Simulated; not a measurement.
# Te6Ce2, PBE: a self-consistent calculation at fixed positions

Program: an electronic-structure code (development build), plane waves with its own PAW datasets. The cell matches entry 4124101 of the Crystallography Open Database, at 0.985 times its volume per atom.

## Input

Lengths are in Å, energies in eV and positions fractional. Keys for the starting density, mixing and convergence are left out.

```yaml
crystal:
  lattice:
    - [2.17521021, 12.91885459, 0.0]
    - [2.17521021, -12.91885459, 0.0]
    - [0.0, 0.0, -4.36205948]
  atoms:
    - { symbol: Te, position: [0.99311, 0.85369, 0.25] }
    - { symbol: Te, position: [0.85369, 0.99311, 0.75] }
    - { symbol: Ce, position: [0.08891, 0.75109, 0.75], spin: 1.0 }
    - { symbol: Ce, position: [0.75109, 0.08891, 0.25], spin: -1.0 }
    - { symbol: Te, position: [0.35218, 0.49222, 0.25] }
    - { symbol: Te, position: [0.49222, 0.35218, 0.75] }
    - { symbol: Te, position: [0.21373, 0.62207, 0.75] }
    - { symbol: Te, position: [0.62207, 0.21373, 0.25] }
kpoints:
  mp_grid: { grid: [4, 4, 4], shift: [0.5, 0.5, 0.5] }
magnetization:
  spin_polarized: true
scf:
  occupations: { method: methfessel_paxton, width: 0.0123 }
hamiltonian:
  pseudopotentials: { kind: paw }
  xc: pbe
basis:
  ecutwfc: 420
```

## Result

- Free energy: -55038.6412 eV per cell, -6879.8302 eV per atom (its zero depends on the PAW datasets)
- Energy extrapolated to zero smearing: -55038.6412 eV per cell
- Valence electrons: 120
- k-points at the start of the run: 16
- Spin: collinear
- Total spin moment of the cell: about 0.0 μB

Electrons near each atom are the smooth valence density's integral over a sphere (radii in Å: Te 1.40, Ce 1.40). The spheres may overlap, only waves up to 11 Å⁻¹ are summed, and the values aren't ionic charges. The spin moments are the program's own, from other spheres that don't overlap.

| Atom | Electrons | Spin moment, μB |
|---|---|---|
| Te 1 | 14.04 | -0.01 |
| Te 2 | 14.04 | 0.01 |
| Ce 3 | 9.29 | 0.79 |
| Ce 4 | 9.29 | -0.80 |
| Te 5 | 14.04 | 0.01 |
| Te 6 | 14.04 | -0.01 |
| Te 7 | 14.21 | 0.02 |
| Te 8 | 14.21 | -0.02 |

Long-wave Fourier components of the smooth valence density, as its integral over the cell times exp(-iG·r), in electrons:

| h k l | d, Å | Re | Im |
|---|---|---|---|
| 1 -1 0 | 12.919 | 1.71 | 0.00 |
| 2 -2 0 | 6.459 | -7.36 | 0.00 |
| 3 -3 0 | 4.306 | -23.7 | 0.00 |
| 1 0 0 | 4.290 | 0.26 | -0.15 |
| 0 1 0 | 4.290 | 0.26 | -0.15 |
| 1 -1 1 | 4.133 | -1.05 | 0.00 |
| 1 -1 -1 | 4.133 | 1.05 | 0.00 |
| 2 -1 0 | 3.883 | 3.89 | 2.35 |
| 1 -2 0 | 3.883 | 3.89 | -2.35 |
| 2 -2 1 | 3.615 | 9.27 | 0.00 |
| 2 -2 -1 | 3.615 | -9.27 | 0.00 |
| 3 -2 0 | 3.328 | -12.4 | -7.03 |
| 2 -3 0 | 3.328 | -12.4 | 7.03 |
| 4 -4 0 | 3.230 | -56.2 | 0.00 |

This state isn't known to be the ground state. An open f shell has many self-consistent states, and a run often ends in a higher one.
